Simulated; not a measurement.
# Mo2Zn2S8, PBEsol: a self-consistent calculation at fixed positions

Program: an electronic-structure code (development build), plane waves with its own PAW datasets. The cell is a known structure type with other elements put in, at an estimated volume. It was generated, and needn't be a real material.

## Input

Lengths are in Å, energies in eV and positions fractional. Keys for the starting density, mixing and convergence are left out.

```yaml
crystal:
  lattice:
    - [5.838424, 0.0, 0.0]
    - [0.0, 7.13088, 0.0]
    - [-0.033032, 0.0, 6.0844]
  atoms:
    - { symbol: Mo, position: [0.0, 0.8119, 0.25] }
    - { symbol: Mo, position: [0.0, 0.1881, 0.75] }
    - { symbol: Zn, position: [0.5, 0.69182, 0.75] }
    - { symbol: Zn, position: [0.5, 0.30818, 0.25] }
    - { symbol: S, position: [0.2538, 0.6236, 0.4014] }
    - { symbol: S, position: [0.7462, 0.6236, 0.0986] }
    - { symbol: S, position: [0.7462, 0.3764, 0.5986] }
    - { symbol: S, position: [0.2538, 0.3764, 0.9014] }
    - { symbol: S, position: [0.7835, 0.895, 0.5603] }
    - { symbol: S, position: [0.2165, 0.895, 0.9397] }
    - { symbol: S, position: [0.2165, 0.105, 0.4397] }
    - { symbol: S, position: [0.7835, 0.105, 0.0603] }
kpoints:
  mp_grid: { grid: [3, 3, 3], shift: [0.0, 0.0, 0.5] }
magnetization:
  spin_polarized: false
scf:
  occupations: { method: gaussian, width: 0.0939 }
  lower_state_search: "off"
hamiltonian:
  pseudopotentials: { kind: paw }
  xc: pbesol
basis:
  ecutwfc: 420
```

## Result

- Free energy: -23439.4687 eV per cell, -1953.2891 eV per atom (its zero depends on the PAW datasets)
- Energy extrapolated to zero smearing: -23439.4679 eV per cell
- Valence electrons: 100
- k-points at the start of the run: 10
- Spin: not polarised

Electrons near each atom are the smooth valence density's integral over a sphere (radii in Å: Mo 1.40, Zn 1.40, S 1.32). The spheres may overlap, only waves up to 11 Å⁻¹ are summed, and the values aren't ionic charges.

| Atom | Electrons |
|---|---|
| Mo 1 | 12.89 |
| Mo 2 | 12.89 |
| Zn 3 | 11.01 |
| Zn 4 | 11.01 |
| S 5 | 5.31 |
| S 6 | 5.31 |
| S 7 | 5.31 |
| S 8 | 5.31 |
| S 9 | 5.29 |
| S 10 | 5.29 |
| S 11 | 5.29 |
| S 12 | 5.29 |

Long-wave Fourier components of the smooth valence density, as its integral over the cell times exp(-iG·r), in electrons:

| h k l | d, Å | Re | Im |
|---|---|---|---|
| 0 1 0 | 7.131 | 3.11 | 0.00 |
| 1 0 0 | 5.838 | 5.61 | 0.00 |
| 0 1 1 | 4.628 | 3.82 | 0.00 |
| 0 1 -1 | 4.628 | -3.82 | 0.00 |
| 1 1 0 | 4.517 | 17.8 | 0.00 |
| 1 -1 0 | 4.517 | 17.8 | 0.00 |
| 1 1 -1 | 3.634 | -33.1 | 0.00 |
| 1 -1 -1 | 3.634 | 33.1 | 0.00 |
| 1 1 1 | 3.620 | 32.7 | 0.00 |
| 1 -1 1 | 3.620 | -32.7 | 0.00 |
| 0 2 0 | 3.565 | -22.9 | 0.00 |
| 0 2 1 | 3.076 | 12.1 | 0.00 |
| 0 2 -1 | 3.076 | -12.1 | 0.00 |
| 1 2 0 | 3.043 | 1.97 | 0.00 |

This state isn't known to be the ground state.
